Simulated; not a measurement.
# P4Nd4, PBE: a self-consistent calculation at fixed positions

Program: an electronic-structure code (development build), plane waves with its own PAW datasets. The cell is strained, with displaced atoms. It was generated, and needn't be a real material.

## Input

Lengths are in Å, energies in eV and positions fractional. Keys for the starting density, mixing and convergence are left out.

```yaml
crystal:
  lattice:
    - [-2.86788, 6.104912, 3.037215]
    - [2.915955, -2.964641, 5.946875]
    - [2.919402, 3.056191, 0.044052]
  atoms:
    - { symbol: P, position: [0.245259, 0.376386, 0.870538] }
    - { symbol: P, position: [0.253164, 0.877203, 0.393195] }
    - { symbol: P, position: [0.750572, 0.119787, 0.625902] }
    - { symbol: P, position: [0.754171, 0.630491, 0.117581] }
    - { symbol: Nd, position: [0.004246, 0.995961, 0.9961] }
    - { symbol: Nd, position: [0.004255, 0.507009, 0.496633] }
    - { symbol: Nd, position: [0.501067, 0.750396, 0.754126] }
    - { symbol: Nd, position: [0.497988, 0.248349, 0.248601] }
kpoints:
  mp_grid: { grid: [3, 3, 5], shift: [0.0, 0.5, 0.5] }
magnetization:
  spin_polarized: false
scf:
  occupations: { method: fermi_dirac }
  lower_state_search: "off"
hamiltonian:
  pseudopotentials: { kind: paw }
  xc: pbe
basis:
  ecutwfc: 420
```

## Result

- Free energy: -32352.1293 eV per cell, -4044.0162 eV per atom (its zero depends on the PAW datasets)
- Energy extrapolated to zero smearing: -32350.8712 eV per cell
- Valence electrons: 76
- k-points at the start of the run: 23
- Spin: not polarised

Electrons near each atom are the smooth valence density's integral over a sphere (radii in Å: P 1.39, Nd 1.40). The spheres may overlap, only waves up to 11 Å⁻¹ are summed, and the values aren't ionic charges.

| Atom | Electrons |
|---|---|
| P 1 | 4.48 |
| P 2 | 4.51 |
| P 3 | 4.46 |
| P 4 | 4.48 |
| Nd 5 | 11.47 |
| Nd 6 | 11.46 |
| Nd 7 | 11.45 |
| Nd 8 | 11.44 |

Long-wave Fourier components of the smooth valence density, as the integral over the cell of the density times exp(-iG·r), in electrons:

| h k l | d, Å | Re | Im |
|---|---|---|---|
| 0 1 0 | 7.160 | 0.39 | 1.02 |
| 1 0 0 | 6.881 | 0.17 | -0.69 |
| 1 -1 0 | 5.421 | 0.06 | -0.50 |
| 1 1 0 | 4.601 | -0.65 | 0.77 |
| 1 0 1 | 4.093 | -0.11 | 0.51 |
| 0 0 1 | 3.981 | 0.12 | 0.47 |
| 1 -1 1 | 3.632 | 0.18 | 0.23 |
| 0 2 0 | 3.580 | 0.07 | -0.41 |
| 0 1 1 | 3.549 | -0.39 | 0.30 |
| 1 1 1 | 3.480 | 21.1 | -0.01 |
| 2 0 0 | 3.441 | 20.9 | -0.63 |
| 0 1 -1 | 3.413 | 20.8 | -0.35 |
| 1 -2 0 | 3.411 | 20.7 | -0.27 |
| 2 -1 0 | 3.319 | -0.10 | -0.32 |

This state isn't known to be the ground state. Spin polarisation was switched off, and a magnetic state may lie much lower.
